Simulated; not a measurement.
# PdRb2Br6, a composed functional: a self-consistent calculation at fixed positions

Program: an electronic-structure code (development build), plane waves with its own PAW datasets. The cell matches entry 1010637 of the Crystallography Open Database, at 0.996 times its volume per atom.

## Input

Lengths are in Å, energies in eV and positions fractional. Keys for the starting density, mixing and convergence are left out.

```yaml
crystal:
  lattice:
    - [0.0, 5.002471, 5.002471]
    - [5.002471, 0.0, 5.002471]
    - [5.002471, 5.002471, 0.0]
  atoms:
    - { symbol: Pd, position: [0.0, 0.0, 0.0] }
    - { symbol: Rb, position: [0.25, 0.25, 0.25] }
    - { symbol: Rb, position: [0.75, 0.75, 0.75] }
    - { symbol: Br, position: [0.75, 0.25, 0.25] }
    - { symbol: Br, position: [0.25, 0.75, 0.25] }
    - { symbol: Br, position: [0.25, 0.75, 0.75] }
    - { symbol: Br, position: [0.75, 0.25, 0.75] }
    - { symbol: Br, position: [0.25, 0.25, 0.75] }
    - { symbol: Br, position: [0.75, 0.75, 0.25] }
kpoints:
  mp_grid: { grid: [3, 3, 3], shift: [0.0, 0.0, 0.0] }
magnetization:
  spin_polarized: false
scf:
  occupations: { method: gaussian, width: 0.0109 }
  lower_state_search: "off"
hamiltonian:
  pseudopotentials: { kind: paw }
  xc: { exchange: { rpbe: 0.38, rpw86: 0.62 }, correlation: pbesol }
basis:
  ecutwfc: 420
```

## Result

- Free energy: -30501.7564 eV per cell, -3389.0840 eV per atom (its zero depends on the PAW datasets)
- Energy extrapolated to zero smearing: -30501.7564 eV per cell
- Valence electrons: 78
- k-points at the start of the run: 4
- Spin: not polarised

Electrons near each atom are the smooth valence density's integral over a sphere (radii in Å: Pd 1.40, Rb 1.40, Br 1.40). The spheres may overlap, only waves up to 11 Å⁻¹ are summed, and the values aren't ionic charges.

| Atom | Electrons |
|---|---|
| Pd 1 | 17.32 |
| Rb 2 | 7.46 |
| Rb 3 | 7.46 |
| Br 4 | 6.07 |
| Br 5 | 6.07 |
| Br 6 | 6.07 |
| Br 7 | 6.07 |
| Br 8 | 6.07 |
| Br 9 | 6.07 |

Long-wave Fourier components of the smooth valence density, as its integral over the cell times exp(-iG·r), in electrons:

| h k l | d, Å | Re | Im |
|---|---|---|---|
| 0 0 1 | 5.776 | 15.7 | 0.00 |
| 0 1 0 | 5.776 | 15.7 | 0.00 |
| 1 0 0 | 5.776 | 15.7 | 0.00 |
| 1 1 1 | 5.776 | 15.7 | 0.00 |
| 0 1 1 | 5.003 | 12.1 | 0.00 |
| 1 0 1 | 5.003 | 12.1 | 0.00 |
| 1 1 0 | 5.003 | 12.1 | 0.00 |
| 1 2 1 | 3.537 | 15.3 | 0.00 |
| 2 1 1 | 3.537 | 15.3 | 0.00 |
| 0 1 -1 | 3.537 | 15.3 | 0.00 |
| 1 0 -1 | 3.537 | 15.3 | 0.00 |
| 1 1 2 | 3.537 | 15.3 | 0.00 |
| 1 -1 0 | 3.537 | 15.3 | 0.00 |
| 0 1 2 | 3.017 | 11.6 | 0.00 |

This state isn't known to be the ground state.
